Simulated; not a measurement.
# Cs4Y2, r2SCAN: a self-consistent calculation at fixed positions

Program: an electronic-structure code (development build), plane waves with its own PAW datasets. The cell is a known structure type with other elements put in, at an estimated volume. It was generated, and needn't be a real material.

## Input

Lengths are in Å, energies in eV and positions fractional. Keys for the starting density, mixing and convergence are left out.

```yaml
crystal:
  lattice:
    - [3.687646, 6.380746, 0.0]
    - [3.687646, -6.380746, 0.0]
    - [0.0, 0.0, -7.777581]
  atoms:
    - { symbol: Cs, position: [0.6667, 0.3333, 0.75] }
    - { symbol: Cs, position: [0.3333, 0.6667, 0.25] }
    - { symbol: "Y", position: [0.3333, 0.6667, 0.75] }
    - { symbol: "Y", position: [0.6667, 0.3333, 0.25] }
    - { symbol: Cs, position: [0.0, 0.0, 0.0] }
    - { symbol: Cs, position: [0.0, 0.0, 0.5] }
kpoints:
  mp_grid: { grid: [3, 3, 3], shift: [0.0, 0.0, 0.0] }
magnetization:
  spin_polarized: false
scf:
  occupations: { method: fermi_dirac }
  lower_state_search: "off"
hamiltonian:
  pseudopotentials: { kind: paw }
  xc: r2scan
basis:
  ecutwfc: 500
```

## Result

- Free energy: -30457.7199 eV per cell, -5076.2866 eV per atom (its zero depends on the PAW datasets)
- Energy extrapolated to zero smearing: -30457.5252 eV per cell
- Valence electrons: 58
- k-points at the start of the run: 8
- Spin: not polarised

Electrons near each atom are the smooth valence density's integral over a sphere (radii in Å: Cs 1.40, Y 1.40). The spheres may overlap, only waves up to 11 Å⁻¹ are summed, and the values aren't ionic charges.

| Atom | Electrons |
|---|---|
| Cs 1 | 6.69 |
| Cs 2 | 6.69 |
| Y 3 | 8.66 |
| Y 4 | 8.66 |
| Cs 5 | 6.68 |
| Cs 6 | 6.68 |

Long-wave Fourier components of the smooth valence density, as its integral over the cell times exp(-iG·r), in electrons:

| h k l | d, Å | Re | Im |
|---|---|---|---|
| 1 0 0 | 6.386 | -2.27 | 0.00 |
| 0 1 0 | 6.386 | -2.27 | 0.00 |
| 1 -1 0 | 6.381 | -2.28 | 0.00 |
| 0 1 1 | 4.935 | -3.65 | 0.00 |
| 0 1 -1 | 4.935 | 3.65 | 0.00 |
| 1 0 1 | 4.935 | 3.65 | 0.00 |
| 1 0 -1 | 4.935 | -3.65 | 0.00 |
| 1 -1 1 | 4.933 | -3.65 | 0.00 |
| 1 -1 -1 | 4.933 | 3.65 | 0.00 |
| 0 0 2 | 3.889 | -12.6 | 0.00 |
| 1 1 0 | 3.688 | 29.1 | 0.00 |
| 2 -1 0 | 3.685 | 29.0 | 0.00 |
| 1 -2 0 | 3.685 | 29.0 | 0.00 |
| 1 0 2 | 3.321 | 16.4 | 0.00 |

This state isn't known to be the ground state.
